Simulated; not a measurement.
# Pb2Cs2Br5, PBE: a self-consistent calculation at fixed positions

Program: an electronic-structure code (development build), plane waves with its own PAW datasets. The cell is a crystal's, with a point defect. It was generated, and needn't be a real material.

## Input

Lengths are in Å, energies in eV and positions fractional. Keys for the starting density, mixing and convergence are left out.

```yaml
crystal:
  lattice:
    - [5.396958, -0.130151, -5.64992]
    - [-0.114853, 5.583287, 0.015298]
    - [5.121923, -0.099556, 5.374885]
  atoms:
    - { symbol: Pb, position: [0.986945, 0.50829, 0.491675] }
    - { symbol: Pb, position: [0.521345, 0.51507, 0.973428] }
    - { symbol: Cs, position: [0.007698, 0.008284, 0.006532] }
    - { symbol: Cs, position: [0.490968, 0.968501, 0.492528] }
    - { symbol: Br, position: [0.262549, 0.522163, 0.73565] }
    - { symbol: Br, position: [0.994648, 0.003557, 0.509921] }
    - { symbol: Br, position: [0.48302, 0.99148, 0.009756] }
    - { symbol: Br, position: [0.253555, 0.515447, 0.26097] }
    - { symbol: Br, position: [0.745625, 0.528757, 0.773027] }
kpoints:
  mp_grid: { grid: [3, 3, 3], shift: [0.0, 0.0, 0.0] }
magnetization:
  spin_polarized: false
scf:
  occupations: { method: fermi_dirac }
  lower_state_search: "off"
hamiltonian:
  pseudopotentials: { kind: paw }
  xc: pbe
basis:
  ecutwfc: 420
```

## Result

- Free energy: -49078.1435 eV per cell, -5453.1271 eV per atom (its zero depends on the PAW datasets)
- Energy extrapolated to zero smearing: -49078.1116 eV per cell
- Valence electrons: 81
- k-points at the start of the run: 14
- Spin: not polarised

Electrons near each atom are the smooth valence density's integral over a sphere (radii in Å: Pb 1.40, Cs 1.40, Br 1.40). The spheres may overlap, only waves up to 11 Å⁻¹ are summed, and the values aren't ionic charges.

| Atom | Electrons |
|---|---|
| Pb 1 | 12.04 |
| Pb 2 | 12.23 |
| Cs 3 | 6.68 |
| Cs 4 | 6.69 |
| Br 5 | 6.19 |
| Br 6 | 6.14 |
| Br 7 | 6.15 |
| Br 8 | 6.13 |
| Br 9 | 6.31 |

Long-wave Fourier components of the smooth valence density, as its integral over the cell times exp(-iG·r), in electrons:

| h k l | d, Å | Re | Im |
|---|---|---|---|
| 1 0 0 | 7.801 | -0.71 | -4.77 |
| 0 0 1 | 7.414 | -0.25 | 6.67 |
| 0 1 0 | 5.579 | -15.5 | 5.01 |
| 1 0 -1 | 5.507 | -15.0 | 3.62 |
| 1 0 1 | 5.251 | -25.8 | -0.67 |
| 1 -1 0 | 4.613 | 0.47 | 3.95 |
| 0 1 -1 | 4.518 | 1.45 | 5.58 |
| 1 1 0 | 4.467 | 0.82 | -0.50 |
| 0 1 1 | 4.401 | -0.79 | -6.45 |
| 1 -1 -1 | 3.927 | 15.2 | -4.98 |
| 1 1 -1 | 3.912 | 14.3 | -5.34 |
| 1 -1 1 | 3.907 | 23.2 | 2.03 |
| 2 0 0 | 3.901 | 22.9 | 0.95 |
| 1 1 1 | 3.746 | 22.1 | -0.74 |

This state isn't known to be the ground state.
